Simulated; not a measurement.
# HfAu, PBEsol: a self-consistent calculation at fixed positions

Program: an electronic-structure code (development build), plane waves with its own PAW datasets. The cell is a crystal's, with a point defect. It was generated, and needn't be a real material.

## Input

Lengths are in Å, energies in eV and positions fractional. Keys for the starting density, mixing and convergence are left out.

```yaml
crystal:
  lattice:
    - [-0.003908, 3.267131, -0.005048]
    - [3.187652, -0.003908, 0.011314]
    - [1.571552, 1.640678, -5.858285]
  atoms:
    - { symbol: Hf, position: [0.536826, 0.758823, 0.733577] }
    - { symbol: Au, position: [0.003198, 0.11177, 0.958624] }
kpoints:
  mp_grid: { grid: [6, 6, 3], shift: [0.0, 0.0, 0.0] }
magnetization:
  spin_polarized: false
scf:
  occupations: { method: cold, width: 0.0104 }
  lower_state_search: "off"
hamiltonian:
  pseudopotentials: { kind: paw }
  xc: pbesol
basis:
  ecutwfc: 420
```

## Result

- Free energy: -28603.0713 eV per cell, -14301.5357 eV per atom (its zero depends on the PAW datasets)
- Energy extrapolated to zero smearing: -28603.0714 eV per cell
- Valence electrons: 45
- k-points at the start of the run: 56
- Spin: not polarised

Electrons near each atom are the smooth valence density's integral over a sphere (radii in Å: Hf 1.40, Au 1.40). The spheres may overlap, only waves up to 11 Å⁻¹ are summed, and the values aren't ionic charges.

| Atom | Electrons |
|---|---|
| Hf 1 | 24.17 |
| Au 2 | 18.12 |

Long-wave Fourier components of the smooth valence density, as its integral over the cell times exp(-iG·r), in electrons:

| h k l | d, Å | Re | Im |
|---|---|---|---|
| 0 0 1 | 5.861 | 13.7 | 27.0 |
| 1 0 1 | 3.150 | 9.43 | -14.8 |
| 1 0 0 | 3.145 | -5.21 | 3.66 |
| 0 1 0 | 3.081 | 9.99 | 9.80 |
| 0 1 1 | 3.071 | -6.71 | -5.78 |
| 0 0 2 | 2.931 | -7.11 | 2.41 |
| 1 0 2 | 2.510 | 23.7 | 4.29 |
| 1 0 -1 | 2.503 | 14.2 | 11.6 |
| 0 1 -1 | 2.478 | 20.3 | -10.2 |
| 0 1 2 | 2.462 | 11.5 | -16.5 |
| 1 -1 0 | 2.284 | 9.11 | 19.1 |
| 1 1 1 | 2.279 | 21.3 | -6.36 |
| 1 -1 1 | 2.134 | -8.50 | 7.20 |
| 1 1 0 | 2.126 | 2.04 | -17.6 |

This state isn't known to be the ground state.
